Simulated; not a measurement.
# S4Tl3Ta, B3LYP5: a self-consistent calculation at fixed positions

Program: an electronic-structure code (development build), plane waves with its own PAW datasets. The cell is strained, with displaced atoms. It was generated, and needn't be a real material.

## Input

Lengths are in Å, energies in eV and positions fractional. Keys for the starting density, mixing and convergence are left out.

```yaml
crystal:
  lattice:
    - [-4.109058, 4.105971, 4.016475]
    - [3.84168, -3.918875, 3.562001]
    - [3.966126, 3.775944, -3.829379]
  atoms:
    - { symbol: S, position: [0.325728, 0.35684, 0.35751] }
    - { symbol: S, position: [0.629381, 0.995264, 0.012838] }
    - { symbol: S, position: [0.017617, 0.001901, 0.652791] }
    - { symbol: S, position: [0.988771, 0.605259, 0.962866] }
    - { symbol: Tl, position: [0.073015, 0.519858, 0.520617] }
    - { symbol: Tl, position: [0.468011, 0.925607, 0.448292] }
    - { symbol: Tl, position: [0.479306, 0.490872, 0.986097] }
    - { symbol: Ta, position: [0.998251, 0.017754, 0.012407] }
kpoints:
  mp_grid: { grid: [2, 2, 2], shift: [0, 0, 0] }
magnetization:
  spin_polarized: false
scf:
  occupations: { method: fermi_dirac }
hamiltonian:
  pseudopotentials: { kind: paw }
  xc: b3lyp5
basis:
  ecutwfc: 420
```

## Result

The hybrid ran on the mesh above. Its free energy and density were then corrected to a 3×4×4 mesh, by adding the change that a BLYP run showed between the two meshes.

- Free energy: -47912.6183 eV per cell, -5989.0773 eV per atom (its zero depends on the PAW datasets)
- Valence electrons: 76
- k-points at the start of the run: 8
- Spin: not polarised

Electrons near each atom are the smooth valence density's integral over a sphere (radii in Å: S 1.32, Tl 1.40, Ta 1.40). The spheres may overlap, only waves up to 11 Å⁻¹ are summed, and the values aren't ionic charges.

| Atom | Electrons |
|---|---|
| S 1 | 5.46 |
| S 2 | 5.23 |
| S 3 | 5.28 |
| S 4 | 5.20 |
| Tl 5 | 11.20 |
| Tl 6 | 11.15 |
| Tl 7 | 11.18 |
| Ta 8 | 11.02 |

Long-wave Fourier components of the smooth valence density, as the integral over the cell of the density times exp(-iG·r), in electrons:

| h k l | d, Å | Re | Im |
|---|---|---|---|
| 1 -1 0 | 5.633 | 3.22 | 9.00 |
| 1 0 -1 | 5.620 | 2.81 | 2.30 |
| 1 0 0 | 5.583 | 3.08 | -8.89 |
| 0 0 1 | 5.445 | 4.04 | -0.91 |
| 0 1 -1 | 5.330 | 3.48 | -1.07 |
| 0 1 0 | 5.249 | 1.39 | 3.52 |
| 1 -1 1 | 3.936 | 25.4 | -1.84 |
| 1 -1 -1 | 3.895 | 21.1 | -4.72 |
| 1 1 -1 | 3.779 | 22.8 | -1.15 |
| 2 -1 0 | 3.317 | 1.58 | -4.72 |
| 2 -1 -1 | 3.312 | -3.74 | -7.04 |
| 2 0 -1 | 3.266 | 1.60 | -1.69 |
| 1 0 -2 | 3.183 | -2.71 | 8.67 |
| 1 0 1 | 3.163 | -1.84 | 14.0 |

This state isn't known to be the ground state.
